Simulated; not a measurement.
# K2Cu2O4, r2SCAN: a self-consistent calculation at fixed positions

Program: an electronic-structure code (development build), plane waves with its own PAW datasets. The cell matches entry 1527505 of the Crystallography Open Database, at 1.030 times its volume per atom.

## Input

Lengths are in Å, energies in eV and positions fractional. Keys for the starting density, mixing and convergence are left out.

```yaml
crystal:
  lattice:
    - [2.2063699, 5.93245912, 0.0]
    - [2.2063699, -5.93245912, 0.0]
    - [0.0, 0.0, -5.47300909]
  atoms:
    - { symbol: K, position: [0.3, 0.7, 0.75] }
    - { symbol: K, position: [0.7, 0.3, 0.25] }
    - { symbol: Cu, position: [0.0, 0.0, 0.75] }
    - { symbol: Cu, position: [0.0, 0.0, 0.25] }
    - { symbol: O, position: [0.106, 0.894, 0.0] }
    - { symbol: O, position: [0.894, 0.106, 0.5] }
    - { symbol: O, position: [0.894, 0.106, 0.0] }
    - { symbol: O, position: [0.106, 0.894, 0.5] }
kpoints:
  mp_grid: { grid: [4, 4, 4], shift: [0.5, 0.5, 0.0] }
magnetization:
  spin_polarized: false
scf:
  occupations: { method: fermi_dirac }
hamiltonian:
  pseudopotentials: { kind: paw }
  xc: r2scan
basis:
  ecutwfc: 500
```

## Result

- Free energy: -18620.5121 eV per cell, -2327.5640 eV per atom (its zero depends on the PAW datasets)
- Energy extrapolated to zero smearing: -18620.5107 eV per cell
- Valence electrons: 80
- k-points at the start of the run: 18
- Spin: not polarised

Electrons near each atom are the smooth valence density's integral over a sphere (radii in Å: K 1.40, Cu 1.40, O 0.95). The spheres may overlap, only waves up to 11 Å⁻¹ are summed, and the values aren't ionic charges.

| Atom | Electrons |
|---|---|
| K 1 | 7.86 |
| K 2 | 7.86 |
| Cu 3 | 19.64 |
| Cu 4 | 19.64 |
| O 5 | 5.63 |
| O 6 | 5.63 |
| O 7 | 5.63 |
| O 8 | 5.63 |

Long-wave Fourier components of the smooth valence density, as its integral over the cell times exp(-iG·r), in electrons:

| h k l | d, Å | Re | Im |
|---|---|---|---|
| 1 -1 0 | 5.933 | 28.1 | 0.00 |
| 0 1 0 | 4.136 | 44.8 | 0.00 |
| 1 0 0 | 4.136 | 44.8 | 0.00 |
| 1 -1 1 | 4.023 | -7.39 | 0.00 |
| 1 -1 -1 | 4.023 | 7.39 | 0.00 |
| 0 1 1 | 3.300 | -10.5 | 0.00 |
| 0 1 -1 | 3.300 | 10.5 | 0.00 |
| 1 0 1 | 3.300 | 10.5 | 0.00 |
| 1 0 -1 | 3.300 | -10.5 | 0.00 |
| 2 -2 0 | 2.966 | 15.6 | 0.00 |
| 1 -2 0 | 2.945 | 29.1 | 0.00 |
| 2 -1 0 | 2.945 | 29.1 | 0.00 |
| 0 0 2 | 2.736 | -19.8 | 0.00 |
| 2 -2 1 | 2.608 | 8.38 | 0.00 |

This state isn't known to be the ground state.
